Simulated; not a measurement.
# Be2B2O8, a composed functional: a self-consistent calculation at fixed positions

Program: an electronic-structure code (development build), plane waves with its own PAW datasets. The cell is a known structure type with other elements put in, then strained and with its atoms displaced. It was generated, and needn't be a real material.

## Input

Lengths are in Å, energies in eV and positions fractional. Keys for the starting density, mixing and convergence are left out.

```yaml
crystal:
  lattice:
    - [-2.765339, 2.933004, 2.621752]
    - [2.858374, -2.832407, 2.613171]
    - [2.882559, 2.949627, -2.507596]
  atoms:
    - { symbol: Be, position: [0.888502, 0.127923, 0.708636] }
    - { symbol: Be, position: [0.125229, 0.87036, 0.235157] }
    - { symbol: B, position: [0.573818, 0.351633, 0.225307] }
    - { symbol: B, position: [0.374388, 0.62337, 0.772933] }
    - { symbol: O, position: [0.250235, 0.173044, 0.054286] }
    - { symbol: O, position: [0.16612, 0.59959, 0.91704] }
    - { symbol: O, position: [0.629264, 0.180199, 0.416889] }
    - { symbol: O, position: [0.191666, 0.275073, 0.547354] }
    - { symbol: O, position: [0.727457, 0.818011, 0.941748] }
    - { symbol: O, position: [0.788668, 0.719652, 0.394313] }
    - { symbol: O, position: [0.380042, 0.822013, 0.580144] }
    - { symbol: O, position: [0.810834, 0.355188, 0.086338] }
kpoints:
  mp_grid: { grid: [5, 5, 4], shift: [0.5, 0.5, 0.5] }
magnetization:
  spin_polarized: false
scf:
  occupations: { method: fermi_dirac, width: 0.1163 }
  lower_state_search: "off"
hamiltonian:
  pseudopotentials: { kind: paw }
  xc: { exchange: rpw86, correlation: pbe }
basis:
  ecutwfc: 420
```

## Result

- Free energy: -5082.1767 eV per cell, -423.5147 eV per atom (its zero depends on the PAW datasets)
- Energy extrapolated to zero smearing: -5081.9463 eV per cell
- Valence electrons: 58
- k-points at the start of the run: 50
- Spin: not polarised

Electrons near each atom are the smooth valence density's integral over a sphere (radii in Å: Be 1.31, B 1.15, O 0.95). The spheres may overlap, only waves up to 11 Å⁻¹ are summed, and the values aren't ionic charges.

| Atom | Electrons |
|---|---|
| Be 1 | 2.83 |
| Be 2 | 2.69 |
| B 3 | 5.93 |
| B 4 | 5.82 |
| O 5 | 5.87 |
| O 6 | 5.85 |
| O 7 | 5.70 |
| O 8 | 5.74 |
| O 9 | 5.68 |
| O 10 | 5.68 |
| O 11 | 5.59 |
| O 12 | 5.59 |

Long-wave Fourier components of the smooth valence density, as its integral over the cell times exp(-iG·r), in electrons:

| h k l | d, Å | Re | Im |
|---|---|---|---|
| 0 0 1 | 4.187 | 0.99 | -1.71 |
| 1 -1 0 | 4.026 | -0.93 | 1.68 |
| 1 0 0 | 3.981 | -1.91 | 0.00 |
| 0 1 0 | 3.933 | -1.25 | -1.18 |
| 0 1 -1 | 3.836 | 3.24 | 0.67 |
| 1 0 -1 | 3.799 | -3.63 | 0.11 |
| 1 -1 1 | 2.938 | -8.67 | -1.43 |
| 1 -1 -1 | 2.867 | 9.40 | 0.99 |
| 1 1 -1 | 2.615 | 0.14 | 0.43 |
| 1 0 1 | 2.419 | 12.0 | 0.30 |
| 0 1 1 | 2.388 | -9.11 | -0.16 |
| 2 -1 0 | 2.325 | 7.31 | 0.00 |
| 0 1 -2 | 2.323 | 10.5 | -1.10 |
| 1 -2 0 | 2.297 | 8.15 | -1.37 |

This state isn't known to be the ground state.
